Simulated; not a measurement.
# Pt2Si2Nd, PBE: a self-consistent calculation at fixed positions

Program: an electronic-structure code (development build), plane waves with its own PAW datasets. The cell matches entry 1538221 of the Crystallography Open Database, at 1.037 times its volume per atom.

## Input

Lengths are in Å, energies in eV and positions fractional. Keys for the starting density, mixing and convergence are left out.

```yaml
crystal:
  lattice:
    - [0.0, 4.285153, 0.0]
    - [4.285153, 0.0, 0.0]
    - [2.142577, 2.142577, -4.950602]
  atoms:
    - { symbol: Pt, position: [0.75, 0.25, 0.5] }
    - { symbol: Pt, position: [0.25, 0.75, 0.5] }
    - { symbol: Si, position: [0.375, 0.375, 0.25] }
    - { symbol: Si, position: [0.625, 0.625, 0.75] }
    - { symbol: Nd, position: [0.0, 0.0, 0.0] }
kpoints:
  mp_grid: { grid: [5, 5, 4], shift: [0.5, 0.5, 0.0] }
magnetization:
  spin_polarized: false
scf:
  occupations: { method: fermi_dirac, width: 0.1268 }
  lower_state_search: "off"
hamiltonian:
  pseudopotentials: { kind: paw }
  xc: pbe
basis:
  ecutwfc: 420
```

## Result

- Free energy: -33652.2862 eV per cell, -6730.4572 eV per atom (its zero depends on the PAW datasets)
- Energy extrapolated to zero smearing: -33651.8316 eV per cell
- Valence electrons: 58
- k-points at the start of the run: 33
- Spin: not polarised

Electrons near each atom are the smooth valence density's integral over a sphere (radii in Å: Pt 1.40, Si 1.40, Nd 1.40). The spheres may overlap, only waves up to 11 Å⁻¹ are summed, and the values aren't ionic charges.

| Atom | Electrons |
|---|---|
| Pt 1 | 17.17 |
| Pt 2 | 17.17 |
| Si 3 | 3.70 |
| Si 4 | 3.70 |
| Nd 5 | 11.49 |

Long-wave Fourier components of the smooth valence density, as its integral over the cell times exp(-iG·r), in electrons:

| h k l | d, Å | Re | Im |
|---|---|---|---|
| 0 0 1 | 4.951 | -19.3 | 0.00 |
| 0 1 0 | 3.933 | 5.96 | 0.00 |
| 0 1 1 | 3.933 | 5.96 | 0.00 |
| 1 0 0 | 3.933 | 5.96 | 0.00 |
| 1 0 1 | 3.933 | 5.96 | 0.00 |
| 1 1 1 | 3.030 | -13.2 | 0.00 |
| 1 -1 0 | 3.030 | -13.2 | 0.00 |
| 0 1 2 | 2.615 | 6.25 | 0.00 |
| 1 0 2 | 2.615 | 6.25 | 0.00 |
| 0 1 -1 | 2.615 | 6.25 | 0.00 |
| 1 0 -1 | 2.615 | 6.25 | 0.00 |
| 1 1 0 | 2.584 | 23.8 | 0.00 |
| 1 1 2 | 2.584 | 23.8 | 0.00 |
| 1 -1 1 | 2.584 | 23.8 | 0.00 |

This state isn't known to be the ground state.
